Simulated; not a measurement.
# Rb2NaCrF6, PBE: a self-consistent calculation at fixed positions

Program: an electronic-structure code (development build), plane waves with its own PAW datasets. The cell is disordered. It was generated, and needn't be a real material.

## Input

Lengths are in Å, energies in eV and positions fractional. Keys for the starting density, mixing and convergence are left out.

```yaml
crystal:
  lattice:
    - [5.186768, -1.292813, 0.668453]
    - [-0.24582, 4.653501, -0.261152]
    - [-0.257992, 1.167463, 6.395877]
  atoms:
    - { symbol: Rb, position: [0.888957, 0.730076, 0.598862] }
    - { symbol: Rb, position: [0.74113, 0.251437, 0.199597] }
    - { symbol: Na, position: [0.467235, 0.061343, 0.736259] }
    - { symbol: Cr, position: [0.369589, 0.611576, 0.384823] }
    - { symbol: F, position: [0.116655, 0.306432, 0.626412] }
    - { symbol: F, position: [0.09189, 0.109399, 0.877771] }
    - { symbol: F, position: [0.983111, 0.845907, 0.199111] }
    - { symbol: F, position: [0.02154, 0.755683, 0.975723] }
    - { symbol: F, position: [0.52221, 0.477652, 0.897414] }
    - { symbol: F, position: [0.242005, 0.022199, 0.298638] }
kpoints:
  mp_grid: { grid: [4, 4, 3], shift: [0.0, 0.0, 0.5] }
magnetization:
  spin_polarized: false
scf:
  occupations: { method: fermi_dirac }
  lower_state_search: "off"
hamiltonian:
  pseudopotentials: { kind: paw }
  xc: pbe
basis:
  ecutwfc: 420
```

## Result

- Free energy: -16235.4382 eV per cell, -1623.5438 eV per atom (its zero depends on the PAW datasets)
- Energy extrapolated to zero smearing: -16235.1608 eV per cell
- Valence electrons: 83
- k-points at the start of the run: 26
- Spin: not polarised

Electrons near each atom are the smooth valence density's integral over a sphere (radii in Å: Rb 1.40, Na 1.40, Cr 1.40, F 0.96). The spheres may overlap, only waves up to 11 Å⁻¹ are summed, and the values aren't ionic charges.

| Atom | Electrons |
|---|---|
| Rb 1 | 7.60 |
| Rb 2 | 7.56 |
| Na 3 | 8.29 |
| Cr 4 | 12.86 |
| F 5 | 6.67 |
| F 6 | 6.66 |
| F 7 | 6.77 |
| F 8 | 6.71 |
| F 9 | 6.67 |
| F 10 | 6.70 |

Long-wave Fourier components of the smooth valence density, as the integral over the cell of the density times exp(-iG·r), in electrons:

| h k l | d, Å | Re | Im |
|---|---|---|---|
| 0 0 1 | 6.433 | -1.53 | -1.00 |
| 1 0 0 | 5.127 | 5.81 | -13.0 |
| 0 1 0 | 4.410 | 3.66 | 4.17 |
| 1 0 1 | 4.181 | 5.15 | 5.95 |
| 1 -1 0 | 4.000 | 10.9 | -10.4 |
| 0 1 1 | 3.911 | 14.4 | -2.17 |
| 1 0 -1 | 3.857 | 6.68 | 8.77 |
| 1 -1 -1 | 3.503 | 3.26 | -18.5 |
| 0 1 -1 | 3.414 | -4.18 | -3.13 |
| 1 -1 1 | 3.299 | 4.52 | -9.73 |
| 0 0 2 | 3.216 | -9.63 | 8.84 |
| 1 1 0 | 2.931 | 8.82 | 2.17 |
| 1 0 2 | 2.832 | 18.8 | -12.4 |
| 1 1 1 | 2.824 | 9.95 | -14.9 |

This state isn't known to be the ground state. Spin polarisation was switched off, and a magnetic state may lie much lower.
